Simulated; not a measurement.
# ErO3Bi2Cl, a composed functional: a self-consistent calculation at fixed positions

Program: an electronic-structure code (development build), plane waves with its own PAW datasets. The cell is a crystal's, with a point defect. It was generated, and needn't be a real material.

## Input

Lengths are in Å, energies in eV and positions fractional. Keys for the starting density, mixing and convergence are left out.

```yaml
crystal:
  lattice:
    - [3.807868, -0.016382, -0.014365]
    - [-0.016382, 3.782572, 0.028404]
    - [-0.033196, 0.065639, 8.748334]
  atoms:
    - { symbol: Er, position: [0.003416, 0.017068, 0.992004] }
    - { symbol: O, position: [0.508519, 0.983548, 0.840963] }
    - { symbol: O, position: [0.477385, 0.019313, 0.154127] }
    - { symbol: O, position: [0.043458, 0.477689, 0.142579] }
    - { symbol: Bi, position: [0.546, 0.477087, 0.711417] }
    - { symbol: Bi, position: [0.484711, 0.540335, 0.269051] }
    - { symbol: Cl, position: [0.039038, 0.988031, 0.497687] }
kpoints:
  mp_grid: { grid: [5, 5, 2], shift: [0.0, 0.5, 0.0] }
magnetization:
  spin_polarized: false
scf:
  occupations: { method: fermi_dirac }
  lower_state_search: "off"
hamiltonian:
  pseudopotentials: { kind: paw }
  xc: { exchange: { rpbe: 0.54, pbe: 0.46 }, correlation: vwn5 }
total_charge: -1
basis:
  ecutwfc: 420
```

## Result

- Free energy: -40000.3556 eV per cell, -5714.3365 eV per atom (its zero depends on the PAW datasets)
- Energy extrapolated to zero smearing: -40000.0972 eV per cell
- Valence electrons: 78
- k-points at the start of the run: 26
- Spin: not polarised

Electrons near each atom are the smooth valence density's integral over a sphere (radii in Å: Er 1.40, O 0.95, Bi 1.40, Cl 1.28). The spheres may overlap, only waves up to 11 Å⁻¹ are summed, and the values aren't ionic charges.

| Atom | Electrons |
|---|---|
| Er 1 | 20.29 |
| O 2 | 5.77 |
| O 3 | 5.85 |
| O 4 | 5.84 |
| Bi 5 | 12.95 |
| Bi 6 | 13.06 |
| Cl 7 | 6.33 |

Long-wave Fourier components of the smooth valence density, as its integral over the cell times exp(-iG·r), in electrons:

| h k l | d, Å | Re | Im |
|---|---|---|---|
| 0 0 1 | 8.747 | 19.3 | -3.71 |
| 0 0 2 | 4.374 | -2.36 | -5.84 |
| 1 0 0 | 3.808 | -2.92 | -1.45 |
| 0 1 0 | 3.782 | 7.13 | -1.26 |
| 1 0 -1 | 3.501 | 17.8 | 1.61 |
| 0 1 1 | 3.491 | 19.5 | 1.88 |
| 1 0 1 | 3.482 | 7.43 | -3.39 |
| 0 1 -1 | 3.453 | 15.1 | -6.82 |
| 0 0 3 | 2.916 | 5.71 | 1.02 |
| 1 0 -2 | 2.882 | 34.4 | -0.91 |
| 0 1 2 | 2.882 | 26.6 | 5.47 |
| 1 0 2 | 2.861 | 32.5 | -2.99 |
| 0 1 -2 | 2.840 | 30.8 | -9.29 |
| 1 -1 0 | 2.695 | 17.2 | 0.90 |

This state isn't known to be the ground state.
